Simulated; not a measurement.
# In2PdTlGe4, a composed functional: a self-consistent calculation at fixed positions

Program: an electronic-structure code (development build), plane waves with its own PAW datasets. The cell is a crystal's, with a point defect. It was generated, and needn't be a real material.

## Input

Lengths are in Å, energies in eV and positions fractional. Keys for the starting density, mixing and convergence are left out.

```yaml
crystal:
  lattice:
    - [-3.789443, 3.730697, 3.200911]
    - [3.745225, -3.706183, 3.119851]
    - [3.815134, 3.731873, -3.172]
  atoms:
    - { symbol: In, position: [0.738854, 0.243617, 0.49778] }
    - { symbol: In, position: [0.243731, 0.746079, 0.495949] }
    - { symbol: Pd, position: [0.255437, 0.256491, 0.999327] }
    - { symbol: Tl, position: [0.741226, 0.731629, 0.989402] }
    - { symbol: Ge, position: [0.671254, 0.174983, 0.850432] }
    - { symbol: Ge, position: [0.161655, 0.32644, 0.500243] }
    - { symbol: Ge, position: [0.320359, 0.830149, 0.155113] }
    - { symbol: Ge, position: [0.825289, 0.666984, 0.49236] }
kpoints:
  mp_grid: { grid: [4, 4, 4], shift: [0.5, 0.5, 0.5] }
magnetization:
  spin_polarized: false
scf:
  occupations: { method: fermi_dirac, width: 0.0235 }
  lower_state_search: "off"
hamiltonian:
  pseudopotentials: { kind: paw }
  xc:
    exchange: { pbe: { weight: 1.0, kappa: 1.139, mu: 0.2589 } }
    correlation: pbe
basis:
  ecutwfc: 420
```

## Result

- Free energy: -47065.8952 eV per cell, -5883.2369 eV per atom (its zero depends on the PAW datasets)
- Energy extrapolated to zero smearing: -47065.8930 eV per cell
- Valence electrons: 113
- k-points at the start of the run: 32
- Spin: not polarised

Electrons near each atom are the smooth valence density's integral over a sphere (radii in Å: In 1.40, Pd 1.40, Tl 1.40, Ge 1.40). The spheres may overlap, only waves up to 11 Å⁻¹ are summed, and the values aren't ionic charges.

| Atom | Electrons |
|---|---|
| In 1 | 11.96 |
| In 2 | 11.96 |
| Pd 3 | 17.01 |
| Tl 4 | 11.29 |
| Ge 5 | 12.85 |
| Ge 6 | 12.89 |
| Ge 7 | 12.90 |
| Ge 8 | 12.90 |

Long-wave Fourier components of the smooth valence density, as its integral over the cell times exp(-iG·r), in electrons:

| h k l | d, Å | Re | Im |
|---|---|---|---|
| 0 0 1 | 5.329 | -5.67 | -0.48 |
| 1 -1 0 | 5.292 | -6.80 | -1.76 |
| 1 0 -1 | 4.882 | -1.09 | -4.91 |
| 1 0 0 | 4.841 | -0.42 | -5.04 |
| 0 1 0 | 4.816 | -1.88 | -5.66 |
| 0 1 -1 | 4.804 | -1.29 | -5.23 |
| 1 -1 -1 | 3.780 | 16.9 | -1.69 |
| 1 -1 1 | 3.731 | 15.2 | 0.12 |
| 1 1 -1 | 3.160 | 4.46 | 0.47 |
| 1 0 -2 | 2.993 | 29.0 | -3.66 |
| 2 -1 -1 | 2.988 | -28.9 | -6.33 |
| 0 1 1 | 2.970 | 26.9 | -5.07 |
| 2 -1 0 | 2.967 | 27.5 | -2.97 |
| 1 0 1 | 2.964 | -29.0 | -5.52 |

This state isn't known to be the ground state.
